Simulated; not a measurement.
# BaMg2Li2Sc2, a composed functional: a self-consistent calculation at fixed positions

Program: an electronic-structure code (development build), plane waves with its own PAW datasets. The cell is a known structure type with other elements put in, at an estimated volume. It was generated, and needn't be a real material.

## Input

Lengths are in Å, energies in eV and positions fractional. Keys for the starting density, mixing and convergence are left out.

```yaml
crystal:
  lattice:
    - [4.655943, 0.0, 0.0]
    - [-2.327971, 4.032166, 0.0]
    - [0.0, -2.688107, 8.805897]
  atoms:
    - { symbol: Ba, position: [0.0, 0.0, 0.0] }
    - { symbol: Mg, position: [0.86435, 0.7287, 0.59305] }
    - { symbol: Mg, position: [0.13565, 0.2713, 0.40695] }
    - { symbol: Li, position: [0.4296, 0.8592, 0.2888] }
    - { symbol: Li, position: [0.5704, 0.1408, 0.7112] }
    - { symbol: Sc, position: [0.75706, 0.51412, 0.27118] }
    - { symbol: Sc, position: [0.24294, 0.48588, 0.72882] }
kpoints:
  mp_grid: { grid: [5, 5, 2], shift: [0.0, 0.0, 0.5] }
magnetization:
  spin_polarized: false
scf:
  occupations: { method: fermi_dirac, width: 0.108 }
  lower_state_search: "off"
hamiltonian:
  pseudopotentials: { kind: paw }
  xc: { exchange: r2scan, correlation: pbe }
basis:
  ecutwfc: 500
```

## Result

- Free energy: -14504.3446 eV per cell, -2072.0492 eV per atom (its zero depends on the PAW datasets)
- Energy extrapolated to zero smearing: -14504.2404 eV per cell
- Valence electrons: 58
- k-points at the start of the run: 15
- Spin: not polarised

Electrons near each atom are the smooth valence density's integral over a sphere (radii in Å: Ba 1.40, Mg 1.40, Li 1.40, Sc 1.40). The spheres may overlap, only waves up to 11 Å⁻¹ are summed, and the values aren't ionic charges.

| Atom | Electrons |
|---|---|
| Ba 1 | 7.42 |
| Mg 2 | 9.11 |
| Mg 3 | 9.11 |
| Li 4 | 2.86 |
| Li 5 | 2.86 |
| Sc 6 | 9.47 |
| Sc 7 | 9.47 |

Long-wave Fourier components of the smooth valence density, as its integral over the cell times exp(-iG·r), in electrons:

| h k l | d, Å | Re | Im |
|---|---|---|---|
| 0 0 1 | 8.806 | -11.3 | 0.00 |
| 0 0 2 | 4.403 | -7.59 | 0.00 |
| 0 1 -1 | 3.986 | 12.4 | 0.00 |
| 1 0 0 | 3.986 | 12.4 | 0.00 |
| 1 -1 0 | 3.986 | 12.4 | 0.00 |
| 0 1 0 | 3.857 | -9.23 | 0.00 |
| 1 0 -1 | 3.857 | -9.23 | 0.00 |
| 1 -1 1 | 3.857 | -9.23 | 0.00 |
| 0 1 -2 | 3.442 | 2.37 | 0.00 |
| 1 0 1 | 3.442 | 2.36 | 0.00 |
| 1 -1 -1 | 3.442 | 2.36 | 0.00 |
| 1 0 -2 | 3.205 | 2.72 | 0.00 |
| 1 -1 2 | 3.205 | 2.72 | 0.00 |
| 0 1 1 | 3.205 | 2.71 | 0.00 |

This state isn't known to be the ground state.
